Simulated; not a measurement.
# B2FeFHo, PBE: a self-consistent calculation at fixed positions

Program: an electronic-structure code (development build), plane waves with its own PAW datasets. The cell is a crystal's, with a point defect. It was generated, and needn't be a real material.

## Input

Lengths are in Å, energies in eV and positions fractional. Keys for the starting density, mixing and convergence are left out.

```yaml
crystal:
  lattice:
    - [-0.019751, 3.342162, 0.002988]
    - [3.40805, -0.019751, -0.027452]
    - [1.730829, 1.657213, -4.52186]
  atoms:
    - { symbol: B, position: [0.377186, 0.37595, 0.245169] }
    - { symbol: B, position: [0.634493, 0.60848, 0.764113] }
    - { symbol: Fe, position: [0.73397, 0.249549, 0.506119] }
    - { symbol: F, position: [0.252829, 0.748131, 0.494183] }
    - { symbol: Ho, position: [0.000265, 0.99261, 0.01056] }
kpoints:
  mp_grid: { grid: [6, 6, 4], shift: [0.0, 0.0, 0.0] }
magnetization:
  spin_polarized: true
scf:
  occupations: { method: fermi_dirac }
hamiltonian:
  pseudopotentials: { kind: paw }
  xc: pbe
basis:
  ecutwfc: 420
```

## Result

- Free energy: -16915.4351 eV per cell, -3383.0870 eV per atom (its zero depends on the PAW datasets)
- Energy extrapolated to zero smearing: -16915.3565 eV per cell
- Valence electrons: 50
- k-points at the start of the run: 76
- Spin: collinear
- Total spin moment of the cell: about 5.2 μB

Electrons near each atom are the smooth valence density's integral over a sphere (radii in Å: B 1.15, Fe 1.40, F 0.96, Ho 1.40). The spheres may overlap, only waves up to 11 Å⁻¹ are summed, and the values aren't ionic charges. The spin moments are the program's own, from other spheres that don't overlap.

| Atom | Electrons | Spin moment, μB |
|---|---|---|
| B 1 | 2.88 | -0.06 |
| B 2 | 2.83 | -0.06 |
| Fe 3 | 16.37 | 1.58 |
| F 4 | 6.68 | 0.07 |
| Ho 5 | 19.25 | 3.56 |

Long-wave Fourier components of the smooth valence density, as its integral over the cell times exp(-iG·r), in electrons:

| h k l | d, Å | Re | Im |
|---|---|---|---|
| 0 0 1 | 4.509 | -2.66 | -0.82 |
| 0 1 1 | 3.205 | 12.7 | 6.19 |
| 0 1 0 | 3.171 | 11.8 | -5.94 |
| 1 0 0 | 3.135 | 10.6 | 6.41 |
| 1 0 1 | 3.132 | 12.3 | -7.20 |
| 1 -1 0 | 2.400 | -1.52 | -1.53 |
| 1 1 1 | 2.372 | -1.59 | -1.05 |
| 0 1 2 | 2.273 | 10.6 | -5.72 |
| 0 0 2 | 2.255 | 22.8 | -1.70 |
| 1 0 -1 | 2.237 | 13.0 | -3.97 |
| 0 1 -1 | 2.236 | 10.9 | 5.96 |
| 1 0 2 | 2.233 | 11.3 | 3.24 |
| 1 -1 -1 | 2.130 | 23.0 | 1.11 |
| 1 1 2 | 2.108 | 22.9 | -0.37 |

This state isn't known to be the ground state. An open f shell has many self-consistent states, and a run often ends in a higher one.
